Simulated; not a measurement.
# Ce2Rh4Al4, PBE: a self-consistent calculation at fixed positions

Program: an electronic-structure code (development build), plane waves with its own PAW datasets. The cell is a known structure type with other elements put in, then strained and with its atoms displaced. It was generated, and needn't be a real material.

## Input

Lengths are in Å, energies in eV and positions fractional. Keys for the starting density, mixing and convergence are left out.

```yaml
crystal:
  lattice:
    - [4.574111, 0.085003, 0.086895]
    - [0.085003, 4.368282, 0.005761]
    - [0.195057, 0.012932, 10.095144]
  atoms:
    - { symbol: Ce, position: [0.258865, 0.268373, 0.74492] }
    - { symbol: Ce, position: [0.746381, 0.738786, 0.25497] }
    - { symbol: Rh, position: [0.257157, 0.247712, 0.130742] }
    - { symbol: Rh, position: [0.753276, 0.756329, 0.866908] }
    - { symbol: Rh, position: [0.749787, 0.239202, 0.496365] }
    - { symbol: Rh, position: [0.239542, 0.753716, 0.499189] }
    - { symbol: Al, position: [0.255301, 0.253469, 0.377233] }
    - { symbol: Al, position: [0.756779, 0.748694, 0.617837] }
    - { symbol: Al, position: [0.765695, 0.25632, 0.001174] }
    - { symbol: Al, position: [0.246892, 0.742339, 0.998213] }
kpoints:
  mp_grid: { grid: [4, 4, 2], shift: [0.0, 0.5, 0.5] }
magnetization:
  spin_polarized: false
scf:
  occupations: { method: fermi_dirac }
  lower_state_search: "off"
hamiltonian:
  pseudopotentials: { kind: paw }
  xc: pbe
basis:
  ecutwfc: 420
```

## Result

- Free energy: -40920.6348 eV per cell, -4092.0635 eV per atom (its zero depends on the PAW datasets)
- Energy extrapolated to zero smearing: -40920.3369 eV per cell
- Valence electrons: 104
- k-points at the start of the run: 16
- Spin: not polarised

Electrons near each atom are the smooth valence density's integral over a sphere (radii in Å: Ce 1.40, Rh 1.40, Al 1.40). The spheres may overlap, only waves up to 11 Å⁻¹ are summed, and the values aren't ionic charges.

| Atom | Electrons |
|---|---|
| Ce 1 | 9.20 |
| Ce 2 | 9.21 |
| Rh 3 | 16.31 |
| Rh 4 | 16.30 |
| Rh 5 | 16.26 |
| Rh 6 | 16.26 |
| Al 7 | 2.39 |
| Al 8 | 2.40 |
| Al 9 | 2.16 |
| Al 10 | 2.16 |

Long-wave Fourier components of the smooth valence density, as its integral over the cell times exp(-iG·r), in electrons:

| h k l | d, Å | Re | Im |
|---|---|---|---|
| 0 0 1 | 10.090 | -9.82 | -0.34 |
| 0 0 2 | 5.045 | 13.4 | 0.78 |
| 1 0 0 | 4.569 | 0.15 | 0.04 |
| 0 1 0 | 4.366 | 0.43 | 0.05 |
| 1 0 1 | 4.223 | -8.13 | 0.29 |
| 1 0 -1 | 4.104 | 6.32 | -0.67 |
| 0 1 1 | 4.009 | -8.57 | -0.27 |
| 0 1 -1 | 4.005 | 7.04 | -0.14 |
| 1 0 2 | 3.453 | -21.9 | 0.43 |
| 0 0 3 | 3.363 | -38.5 | -1.34 |
| 1 0 -2 | 3.324 | 24.0 | -1.01 |
| 0 1 2 | 3.304 | -19.9 | 0.06 |
| 0 1 -2 | 3.299 | 23.7 | -0.62 |
| 1 1 0 | 3.218 | -10.1 | 2.73 |

This state isn't known to be the ground state.
